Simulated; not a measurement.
# Rh4Ge4Sm2, r2SCAN: a self-consistent calculation at fixed positions

Program: an electronic-structure code (development build), plane waves with its own PAW datasets. The cell matches entry 1537994 of the Crystallography Open Database, at 1.032 times its volume per atom.

## Input

Lengths are in Å, energies in eV and positions fractional. Keys for the starting density, mixing and convergence are left out.

```yaml
crystal:
  lattice:
    - [0.0, 0.0, 10.4783533]
    - [-4.16911145, 4.16911145, 0.0]
    - [2.08455572, 2.08455572, -5.23917665]
  atoms:
    - { symbol: Rh, position: [0.0, 0.75, 0.5], spin: 1.0 }
    - { symbol: Rh, position: [0.5, 0.25, 0.5], spin: 1.0 }
    - { symbol: Rh, position: [0.0, 0.25, 0.5], spin: 1.0 }
    - { symbol: Rh, position: [0.5, 0.75, 0.5], spin: 1.0 }
    - { symbol: Ge, position: [0.375, 0.0, 0.0] }
    - { symbol: Ge, position: [0.875, 0.5, 0.0] }
    - { symbol: Ge, position: [0.125, 0.5, 0.0] }
    - { symbol: Ge, position: [0.625, 0.0, 0.0] }
    - { symbol: Sm, position: [0.0, 0.0, 0.0], spin: 5.0 }
    - { symbol: Sm, position: [0.5, 0.5, 0.0], spin: 5.0 }
kpoints:
  mp_grid: { grid: [4, 3, 6], shift: [0.5, 0.0, 0.0] }
magnetization:
  spin_polarized: true
scf:
  occupations: { method: fermi_dirac, width: 0.0735 }
hamiltonian:
  pseudopotentials: { kind: paw }
  xc: r2scan
basis:
  ecutwfc: 500
```

## Result

- Free energy: -59398.3803 eV per cell, -5939.8380 eV per atom (its zero depends on the PAW datasets)
- Energy extrapolated to zero smearing: -59398.3170 eV per cell
- Valence electrons: 156
- k-points at the start of the run: 36 (the crystal's symmetry wasn't imposed)
- Spin: collinear
- Total spin moment of the cell: about 11.7 μB

Electrons near each atom are the smooth valence density's integral over a sphere (radii in Å: Rh 1.40, Ge 1.40, Sm 1.40). The spheres may overlap, only waves up to 11 Å⁻¹ are summed, and the values aren't ionic charges. The spin moments are the program's own, from other spheres that don't overlap.

| Atom | Electrons | Spin moment, μB |
|---|---|---|
| Rh 1 | 16.48 | 0.00 |
| Rh 2 | 16.48 | 0.00 |
| Rh 3 | 16.48 | 0.00 |
| Rh 4 | 16.48 | 0.00 |
| Ge 5 | 13.40 | -0.01 |
| Ge 6 | 13.40 | -0.01 |
| Ge 7 | 13.40 | -0.01 |
| Ge 8 | 13.40 | -0.01 |
| Sm 9 | 13.70 | 5.59 |
| Sm 10 | 13.70 | 5.59 |

Long-wave Fourier components of the smooth valence density, as its integral over the cell times exp(-iG·r), in electrons:

| h k l | d, Å | Re | Im |
|---|---|---|---|
| 2 0 -1 | 5.239 | -32.8 | 0.00 |
| 1 1 0 | 3.874 | -9.64 | 0.00 |
| 1 1 -1 | 3.874 | -9.64 | 0.00 |
| 1 -1 0 | 3.874 | -9.64 | 0.00 |
| 1 -1 -1 | 3.874 | -9.63 | 0.00 |
| 0 2 0 | 2.948 | 13.0 | 0.00 |
| 0 0 1 | 2.948 | 13.1 | 0.00 |
| 3 -1 -2 | 2.677 | 41.0 | 0.00 |
| 3 1 -2 | 2.677 | 41.0 | 0.00 |
| 3 1 -1 | 2.677 | 41.0 | 0.00 |
| 3 -1 -1 | 2.677 | 41.0 | 0.00 |
| 4 0 -2 | 2.620 | 16.8 | 0.00 |
| 2 2 -1 | 2.569 | 51.7 | 0.00 |
| 2 -2 -1 | 2.569 | 51.7 | 0.00 |

This state isn't known to be the ground state. An open f shell has many self-consistent states, and a run often ends in a higher one.
